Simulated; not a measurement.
# Ba4Sn4Zn2, a composed functional: a self-consistent calculation at fixed positions

Program: an electronic-structure code (development build), plane waves with its own PAW datasets. The cell is a known structure type with other elements put in, at an estimated volume. It was generated, and needn't be a real material.

## Input

Lengths are in Å, energies in eV and positions fractional. Keys for the starting density, mixing and convergence are left out.

```yaml
crystal:
  lattice:
    - [0.0, 0.0, 6.930911]
    - [7.037269, -3.581075, 3.465455]
    - [7.037269, 3.581075, -3.465455]
  atoms:
    - { symbol: Ba, position: [0.29777, 0.06494, 0.66048] }
    - { symbol: Ba, position: [0.70223, 0.93506, 0.33952] }
    - { symbol: Ba, position: [0.20223, 0.66048, 0.06494] }
    - { symbol: Ba, position: [0.79777, 0.33952, 0.93506] }
    - { symbol: Sn, position: [0.29336, 0.81765, 0.40437] }
    - { symbol: Sn, position: [0.70664, 0.18235, 0.59563] }
    - { symbol: Sn, position: [0.20664, 0.40437, 0.81765] }
    - { symbol: Sn, position: [0.79336, 0.59563, 0.18235] }
    - { symbol: Zn, position: [0.25, 0.5, 0.5] }
    - { symbol: Zn, position: [0.75, 0.5, 0.5] }
kpoints:
  mp_grid: { grid: [2, 2, 2], shift: [0, 0, 0] }
magnetization:
  spin_polarized: false
scf:
  occupations: { method: fermi_dirac, width: 0.0808 }
hamiltonian:
  pseudopotentials: { kind: paw }
  xc:
    exchange: pbe
    correlation: pbe
    exx: { coeff: 0.309, omega: 0.241 }
basis:
  ecutwfc: 420
```

## Result

The hybrid ran on the mesh above. Its free energy and density were then corrected to a 4×3×3 mesh, by adding the change that a PBE run showed between the two meshes.

- Free energy: -54582.1322 eV per cell, -5458.2132 eV per atom (its zero depends on the PAW datasets)
- Valence electrons: 120
- k-points at the start of the run: 5
- Spin: not polarised

Electrons near each atom are the smooth valence density's integral over a sphere (radii in Å: Ba 1.40, Sn 1.40, Zn 1.40). The spheres may overlap, only waves up to 11 Å⁻¹ are summed, and the values aren't ionic charges.

| Atom | Electrons |
|---|---|
| Ba 1 | 7.36 |
| Ba 2 | 7.36 |
| Ba 3 | 7.36 |
| Ba 4 | 7.36 |
| Sn 5 | 12.28 |
| Sn 6 | 12.28 |
| Sn 7 | 12.28 |
| Sn 8 | 12.28 |
| Zn 9 | 11.25 |
| Zn 10 | 11.25 |

Long-wave Fourier components of the smooth valence density, as its integral over the cell times exp(-iG·r), in electrons:

| h k l | d, Å | Re | Im |
|---|---|---|---|
| 0 1 1 | 7.037 | 26.2 | 0.00 |
| 0 0 1 | 6.383 | -26.3 | 0.00 |
| 0 1 0 | 6.383 | -26.3 | 0.00 |
| 1 0 -2 | 4.065 | -18.8 | 0.00 |
| 1 -1 -1 | 4.065 | 18.8 | 0.00 |
| 1 1 1 | 4.065 | -18.8 | 0.00 |
| 1 2 0 | 4.065 | 18.8 | 0.00 |
| 0 1 2 | 3.925 | -18.7 | 0.00 |
| 0 2 1 | 3.925 | -18.7 | 0.00 |
| 0 1 -1 | 3.581 | -28.7 | 0.00 |
| 0 2 2 | 3.519 | -33.2 | 0.00 |
| 2 1 -1 | 3.466 | 35.7 | 0.00 |
| 0 0 2 | 3.192 | 14.2 | 0.00 |
| 0 2 0 | 3.192 | 14.2 | 0.00 |

This state isn't known to be the ground state.
